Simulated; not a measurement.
# S2GdKSe, HSE06: a self-consistent calculation at fixed positions

Program: an electronic-structure code (development build), plane waves with its own PAW datasets. The cell is a crystal's, with a point defect. It was generated, and needn't be a real material.

## Input

Lengths are in Å, energies in eV and positions fractional. Keys for the starting density, mixing and convergence are left out.

```yaml
crystal:
  lattice:
    - [2.250117, 3.94529, 0.02596]
    - [-2.199068, 3.915817, 0.005208]
    - [0.020192, -2.588104, 8.134681]
  atoms:
    - { symbol: S, position: [0.183391, 0.222255, 0.680754] }
    - { symbol: S, position: [0.668565, 0.81619, 0.260886] }
    - { symbol: Gd, position: [0.599356, 0.471893, 0.51293], spin: 7.0 }
    - { symbol: K, position: [0.030862, 0.032908, 0.023185] }
    - { symbol: Se, position: [0.491807, 0.577678, 0.860661] }
kpoints:
  mp_grid: { grid: [3, 3, 1], shift: [0, 0, 0] }
magnetization:
  spin_polarized: true
scf:
  occupations: { method: fermi_dirac }
hamiltonian:
  pseudopotentials: { kind: paw }
  xc: hse06
basis:
  ecutwfc: 420
```

## Result

The hybrid ran on the mesh above. Its free energy and density were then corrected to a 5×5×3 mesh, by adding the change that a PBE run showed between the two meshes.

- Free energy: -18152.4744 eV per cell, -3630.4949 eV per atom (its zero depends on the PAW datasets)
- Valence electrons: 55
- k-points at the start of the run: 5
- Spin: collinear
- Total spin moment of the cell: about 7.0 μB

Electrons near each atom are the smooth valence density's integral over a sphere (radii in Å: S 1.32, Gd 1.40, K 1.40, Se 1.40). The spheres may overlap, only waves up to 11 Å⁻¹ are summed, and the values aren't ionic charges. The spin moments are the program's own, from other spheres that don't overlap.

| Atom | Electrons | Spin moment, μB |
|---|---|---|
| S 1 | 5.32 | -0.03 |
| S 2 | 5.18 | -0.06 |
| Gd 3 | 15.51 | 6.96 |
| K 4 | 8.06 | 0.00 |
| Se 5 | 14.98 | -0.01 |

Long-wave Fourier components of the smooth valence density, as its integral over the cell times exp(-iG·r), in electrons:

| h k l | d, Å | Re | Im |
|---|---|---|---|
| 0 0 1 | 8.145 | -1.14 | 11.1 |
| 0 0 2 | 4.072 | 9.72 | 6.28 |
| 1 1 -1 | 3.876 | -2.27 | -9.36 |
| 1 0 0 | 3.852 | -16.8 | 5.31 |
| 0 1 0 | 3.801 | -14.9 | 2.15 |
| 1 1 0 | 3.750 | 21.2 | -15.3 |
| 1 0 -1 | 3.697 | 1.45 | 0.52 |
| 0 1 -1 | 3.676 | 8.24 | 16.8 |
| 1 0 1 | 3.301 | 11.5 | -14.6 |
| 1 1 -2 | 3.293 | 15.4 | -13.2 |
| 0 1 1 | 3.251 | 10.6 | -4.95 |
| 1 1 1 | 3.074 | 8.11 | 8.92 |
| 0 1 -2 | 3.030 | 3.01 | 4.75 |
| 1 0 -2 | 3.028 | -0.07 | 16.2 |

This state isn't known to be the ground state.
